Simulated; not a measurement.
# Ba2Cu2P2F2, PBE: a self-consistent calculation at fixed positions

Program: an electronic-structure code (development build), plane waves with its own PAW datasets. The cell is a known structure type with other elements put in, at an estimated volume. It was generated, and needn't be a real material.

## Input

Lengths are in Å, energies in eV and positions fractional. Keys for the starting density, mixing and convergence are left out.

```yaml
crystal:
  lattice:
    - [4.164715, 0.0, 0.0]
    - [0.0, 4.164715, 0.0]
    - [0.0, 0.0, 9.4709]
  atoms:
    - { symbol: Ba, position: [0.25, 0.25, 0.33343] }
    - { symbol: Ba, position: [0.75, 0.75, 0.66657] }
    - { symbol: Cu, position: [0.25, 0.75, 0.0], spin: 1, spin_axis: [-0.97442, 0.19467, 0.11229] }
    - { symbol: Cu, position: [0.75, 0.25, 0.0], spin: 1, spin_axis: [0.99567, 0.06006, 0.0709] }
    - { symbol: P, position: [0.75, 0.75, 0.1444] }
    - { symbol: P, position: [0.25, 0.25, 0.8556] }
    - { symbol: F, position: [0.25, 0.75, 0.5] }
    - { symbol: F, position: [0.75, 0.25, 0.5] }
kpoints:
  mp_grid: { grid: [4, 4, 2], shift: [0.0, 0.0, 0.5] }
magnetization:
  noncollinear: true
  spin_orbit: false
scf:
  occupations: { method: fermi_dirac }
hamiltonian:
  pseudopotentials: { kind: paw }
  xc: pbe
basis:
  ecutwfc: 420
```

## Result

- Free energy: -28285.9326 eV per cell, -3535.7416 eV per atom (its zero depends on the PAW datasets)
- Energy extrapolated to zero smearing: -28285.8548 eV per cell
- Valence electrons: 82
- k-points at the start of the run: 6
- Spin: spinor wavefunctions, with every site's spin moment under 0.01 μB

Electrons near each atom are the smooth valence density's integral over a sphere (radii in Å: Ba 1.40, Cu 1.40, P 1.39, F 0.96). The spheres may overlap, only waves up to 11 Å⁻¹ are summed, and the values aren't ionic charges.

| Atom | Electrons |
|---|---|
| Ba 1 | 7.38 |
| Ba 2 | 7.38 |
| Cu 3 | 18.46 |
| Cu 4 | 18.46 |
| P 5 | 4.47 |
| P 6 | 4.47 |
| F 7 | 6.71 |
| F 8 | 6.71 |

Long-wave Fourier components of the smooth valence density, as its integral over the cell times exp(-iG·r), in electrons:

| h k l | d, Å | Re | Im |
|---|---|---|---|
| 0 0 1 | 9.471 | 20.0 | 0.00 |
| 0 0 2 | 4.735 | 38.7 | 0.00 |
| 0 1 1 | 3.812 | -4.26 | 0.00 |
| 0 1 -1 | 3.812 | 4.26 | 0.00 |
| 1 0 1 | 3.812 | -4.26 | 0.00 |
| 1 0 -1 | 3.812 | 4.26 | 0.00 |
| 0 0 3 | 3.157 | 22.2 | 0.00 |
| 0 1 2 | 3.127 | 10.2 | 0.00 |
| 0 1 -2 | 3.127 | -10.2 | 0.00 |
| 1 0 2 | 3.127 | 10.2 | 0.00 |
| 1 0 -2 | 3.127 | -10.2 | 0.00 |
| 1 1 0 | 2.945 | 29.7 | 0.00 |
| 1 -1 0 | 2.945 | -29.7 | 0.00 |
| 1 1 1 | 2.812 | 18.7 | 0.00 |

This state isn't known to be the ground state.
